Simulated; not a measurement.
# Zn2Se2, PBE: a self-consistent calculation at fixed positions

Program: an electronic-structure code (development build), plane waves with its own PAW datasets. The cell is strained, with displaced atoms. It was generated, and needn't be a real material.

## Input

Lengths are in Å, energies in eV and positions fractional. Keys for the starting density, mixing and convergence are left out.

```yaml
crystal:
  lattice:
    - [1.957536, 3.401773, 0.016368]
    - [-1.944879, 3.394466, -0.016467]
    - [0.053873, -9.4e-05, 6.430517]
  atoms:
    - { symbol: Zn, position: [0.349834, 0.267627, 0.999229] }
    - { symbol: Zn, position: [0.666061, 0.664678, 0.510555] }
    - { symbol: Se, position: [0.341164, 0.32819, 0.385136] }
    - { symbol: Se, position: [0.66119, 0.651427, 0.872848] }
kpoints:
  mp_grid: { grid: [5, 5, 3], shift: [0.0, 0.0, 0.0] }
magnetization:
  spin_polarized: false
scf:
  occupations: { method: gaussian, width: 0.1017 }
  lower_state_search: "off"
hamiltonian:
  pseudopotentials: { kind: paw }
  xc: pbe
basis:
  ecutwfc: 420
```

## Result

- Free energy: -17578.6521 eV per cell, -4394.6630 eV per atom (its zero depends on the PAW datasets)
- Energy extrapolated to zero smearing: -17578.6521 eV per cell
- Valence electrons: 56
- k-points at the start of the run: 38
- Spin: not polarised

Electrons near each atom are the smooth valence density's integral over a sphere (radii in Å: Zn 1.40, Se 1.40). The spheres may overlap, only waves up to 11 Å⁻¹ are summed, and the values aren't ionic charges.

| Atom | Electrons |
|---|---|
| Zn 1 | 11.47 |
| Zn 2 | 11.53 |
| Se 3 | 15.22 |
| Se 4 | 15.31 |

Long-wave Fourier components of the smooth valence density, as its integral over the cell times exp(-iG·r), in electrons:

| h k l | d, Å | Re | Im |
|---|---|---|---|
| 0 0 1 | 6.430 | -0.76 | 1.58 |
| 1 1 0 | 3.398 | -21.2 | -2.38 |
| 1 0 0 | 3.389 | -22.3 | 0.58 |
| 0 1 0 | 3.378 | -17.9 | -1.97 |
| 0 0 2 | 3.215 | 18.5 | 21.7 |
| 1 0 1 | 3.017 | -13.5 | -1.25 |
| 0 1 -1 | 3.009 | 16.0 | -0.71 |
| 1 1 -1 | 3.004 | -15.1 | -1.39 |
| 1 1 1 | 3.004 | 12.9 | -1.01 |
| 1 0 -1 | 2.981 | 12.8 | -0.19 |
| 0 1 1 | 2.973 | -10.3 | -3.57 |
| 1 0 2 | 2.350 | -7.59 | -10.1 |
| 0 1 -2 | 2.346 | -6.28 | 6.74 |
| 1 1 -2 | 2.336 | -8.89 | 7.20 |

This state isn't known to be the ground state.
